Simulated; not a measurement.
# S8Tl4Au2P2, r2SCAN: a self-consistent calculation at fixed positions

Program: an electronic-structure code (development build), plane waves with its own PAW datasets. The cell is disordered. It was generated, and needn't be a real material.

## Input

Lengths are in Å, energies in eV and positions fractional. Keys for the starting density, mixing and convergence are left out.

```yaml
crystal:
  lattice:
    - [8.24658, 0.312185, 0.444323]
    - [0.208009, 7.116042, 0.4199]
    - [-0.636184, -0.389302, 6.934378]
  atoms:
    - { symbol: S, position: [0.900731, 0.096175, 0.915715] }
    - { symbol: S, position: [0.689783, 0.497546, 0.904566] }
    - { symbol: S, position: [0.932325, 0.262579, 0.579627] }
    - { symbol: S, position: [0.584122, 0.926954, 0.298032] }
    - { symbol: Tl, position: [0.581629, 0.213718, 0.614369] }
    - { symbol: Tl, position: [0.276568, 0.348441, 0.901846] }
    - { symbol: S, position: [0.412045, 0.590295, 0.560394] }
    - { symbol: S, position: [0.912974, 0.735891, 0.042322] }
    - { symbol: Au, position: [0.256141, 0.229156, 0.352056] }
    - { symbol: Au, position: [0.248302, 0.803223, 0.24176] }
    - { symbol: P, position: [0.079704, 0.56718, 0.500297] }
    - { symbol: P, position: [0.950151, 0.379261, 0.163427] }
    - { symbol: Tl, position: [0.790779, 0.801177, 0.6369] }
    - { symbol: Tl, position: [0.183803, 0.844779, 0.78824] }
    - { symbol: S, position: [0.928447, 0.014712, 0.297314] }
    - { symbol: S, position: [0.508497, 0.958694, 0.926862] }
kpoints:
  mp_grid: { grid: [3, 3, 3], shift: [0.0, 0.5, 0.0] }
magnetization:
  spin_polarized: false
scf:
  occupations: { method: gaussian, width: 0.1476 }
  lower_state_search: "off"
hamiltonian:
  pseudopotentials: { kind: paw }
  xc: r2scan
basis:
  ecutwfc: 500
```

## Result

- Free energy: -80916.8892 eV per cell, -5057.3056 eV per atom (its zero depends on the PAW datasets)
- Energy extrapolated to zero smearing: -80916.8327 eV per cell
- Valence electrons: 148
- k-points at the start of the run: 14
- Spin: not polarised

Electrons near each atom are the smooth valence density's integral over a sphere (radii in Å: S 1.32, Tl 1.40, Au 1.40, P 1.39). The spheres may overlap, only waves up to 11 Å⁻¹ are summed, and the values aren't ionic charges.

| Atom | Electrons |
|---|---|
| S 1 | 5.04 |
| S 2 | 4.97 |
| S 3 | 5.02 |
| S 4 | 4.93 |
| Tl 5 | 11.17 |
| Tl 6 | 11.14 |
| S 7 | 5.01 |
| S 8 | 5.02 |
| Au 9 | 17.61 |
| Au 10 | 17.57 |
| P 11 | 3.98 |
| P 12 | 3.88 |
| Tl 13 | 11.18 |
| Tl 14 | 11.20 |
| S 15 | 4.96 |
| S 16 | 4.99 |

Long-wave Fourier components of the smooth valence density, as the integral over the cell of the density times exp(-iG·r), in electrons:

| h k l | d, Å | Re | Im |
|---|---|---|---|
| 1 0 0 | 8.238 | 4.89 | -25.6 |
| 0 1 0 | 7.114 | 15.7 | 0.88 |
| 0 0 1 | 6.969 | -9.35 | -0.03 |
| 1 1 0 | 5.581 | -2.45 | 10.3 |
| 1 0 -1 | 5.428 | 28.3 | 3.12 |
| 1 0 1 | 5.219 | -18.0 | -7.03 |
| 1 -1 0 | 5.207 | 3.20 | -5.93 |
| 0 1 1 | 4.986 | -1.14 | 1.27 |
| 0 1 -1 | 4.971 | -2.90 | 15.1 |
| 1 1 -1 | 4.410 | 18.0 | -10.2 |
| 1 1 1 | 4.305 | -8.54 | -1.90 |
| 1 -1 -1 | 4.227 | -7.42 | -7.44 |
| 2 0 0 | 4.119 | -30.4 | 2.79 |
| 1 -1 1 | 4.117 | 0.69 | 2.83 |

This state isn't known to be the ground state.
